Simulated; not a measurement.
# As2Mn2Yb, r2SCAN: a self-consistent calculation at fixed positions

Program: an electronic-structure code (development build), plane waves with its own PAW datasets. The cell matches entry 1525186 of the Crystallography Open Database, at 0.981 times its volume per atom.

## Input

Lengths are in Å, energies in eV and positions fractional. Keys for the starting density, mixing and convergence are left out.

```yaml
crystal:
  lattice:
    - [4.19843568, 0.0, 0.0]
    - [-2.09921784, 3.63594862, 0.0]
    - [0.0, 0.0, 6.91857692]
  atoms:
    - { symbol: As, position: [0.3333, 0.6667, 0.26] }
    - { symbol: As, position: [0.6667, 0.3333, 0.74] }
    - { symbol: Mn, position: [0.3333, 0.6667, 0.62], spin: 4.5 }
    - { symbol: Mn, position: [0.6667, 0.3333, 0.38], spin: -4.5 }
    - { symbol: Yb, position: [0.0, 0.0, 0.0], spin: 1.0 }
kpoints:
  mp_grid: { grid: [5, 5, 3], shift: [0.0, 0.0, 0.0] }
magnetization:
  spin_polarized: true
scf:
  occupations: { method: fermi_dirac, width: 0.1183 }
  lower_state_search: "off"
hamiltonian:
  pseudopotentials: { kind: paw }
  xc: r2scan
basis:
  ecutwfc: 500
```

## Result

- Free energy: -31347.6782 eV per cell, -6269.5356 eV per atom (its zero depends on the PAW datasets)
- Energy extrapolated to zero smearing: -31347.6100 eV per cell
- Valence electrons: 84
- k-points at the start of the run: 24
- Spin: collinear
- Total spin moment of the cell: about 0.0 μB

Electrons near each atom are the smooth valence density's integral over a sphere (radii in Å: As 1.40, Mn 1.40, Yb 1.40). The spheres may overlap, only waves up to 11 Å⁻¹ are summed, and the values aren't ionic charges. The spin moments are the program's own, from other spheres that don't overlap.

| Atom | Electrons | Spin moment, μB |
|---|---|---|
| As 1 | 14.39 | 0.00 |
| As 2 | 14.39 | 0.00 |
| Mn 3 | 14.21 | 3.94 |
| Mn 4 | 14.21 | -3.94 |
| Yb 5 | 21.99 | 0.00 |

Long-wave Fourier components of the smooth valence density, as its integral over the cell times exp(-iG·r), in electrons:

| h k l | d, Å | Re | Im |
|---|---|---|---|
| 0 0 1 | 6.919 | 0.08 | 0.00 |
| 1 -1 0 | 3.636 | -4.65 | 0.00 |
| 0 1 0 | 3.636 | -4.62 | 0.00 |
| 1 0 0 | 3.636 | -4.62 | 0.00 |
| 0 0 2 | 3.459 | -2.74 | 0.00 |
| 1 -1 1 | 3.219 | 31.2 | 0.00 |
| 1 -1 -1 | 3.219 | 20.1 | 0.00 |
| 0 1 1 | 3.219 | 31.2 | 0.00 |
| 0 1 -1 | 3.219 | 20.0 | 0.00 |
| 1 0 1 | 3.219 | 20.0 | 0.00 |
| 1 0 -1 | 3.219 | 31.2 | 0.00 |
| 1 -1 2 | 2.506 | 36.7 | 0.00 |
| 1 -1 -2 | 2.506 | 8.91 | 0.00 |
| 0 1 2 | 2.506 | 36.7 | 0.00 |

This state isn't known to be the ground state.
